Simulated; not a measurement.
# Se, PBE: a self-consistent calculation at fixed positions

Program: an electronic-structure code (development build), plane waves with its own PAW datasets. The system is an isolated atom, molecule or cluster in a periodic box.

## Input

Lengths are in Å, energies in eV and positions fractional. Keys for the starting density, mixing and convergence are left out.

```yaml
crystal:
  lattice:
    - [7.460098, 0.0, 0.0]
    - [0.0, 8.82472, 0.0]
    - [0.0, 0.0, 8.277637]
  atoms:
    - { symbol: Se, position: [0.609364, 0.844354, 0.950203] }
kpoints:
  mp_grid: { grid: [1, 1, 1], shift: [0.0, 0.0, 0.0] }
magnetization:
  spin_polarized: false
scf:
  occupations: { method: fermi_dirac }
  lower_state_search: "off"
hamiltonian:
  pseudopotentials: { kind: paw }
  xc: pbe
basis:
  ecutwfc: 420
```

## Result

- Free energy: -5465.9559 eV per cell, -5465.9559 eV per atom (its zero depends on the PAW datasets)
- Energy extrapolated to zero smearing: -5465.7649 eV per cell
- Valence electrons: 16
- k-points at the start of the run: 1
- Spin: not polarised

Electrons near each atom are the smooth valence density's integral over a sphere (radii in Å: Se 1.40). The spheres may overlap, only waves up to 11 Å⁻¹ are summed, and the values aren't ionic charges.

| Atom | Electrons |
|---|---|
| Se 1 | 14.45 |

Long-wave Fourier components of the smooth valence density, as its integral over the cell times exp(-iG·r), in electrons:

| h k l | d, Å | Re | Im |
|---|---|---|---|
| 0 1 0 | 8.825 | 8.45 | 12.5 |
| 0 0 1 | 8.278 | 14.3 | 4.62 |
| 1 0 0 | 7.460 | -11.5 | 9.39 |
| 0 1 1 | 6.037 | 3.94 | 13.7 |
| 0 1 -1 | 6.037 | 11.2 | 8.79 |
| 1 1 0 | 5.697 | -13.5 | -4.03 |
| 1 -1 0 | 5.697 | 1.32 | 14.0 |
| 1 0 1 | 5.542 | -13.0 | 5.11 |
| 1 0 -1 | 5.542 | -7.55 | 11.8 |
| 1 1 1 | 4.693 | -11.0 | -7.56 |
| 1 1 -1 | 4.693 | -13.3 | 0.29 |
| 1 -1 1 | 4.693 | -2.89 | 13.0 |
| 1 -1 -1 | 4.693 | 5.27 | 12.2 |
| 0 2 0 | 4.412 | -4.89 | 12.1 |

This state isn't known to be the ground state.
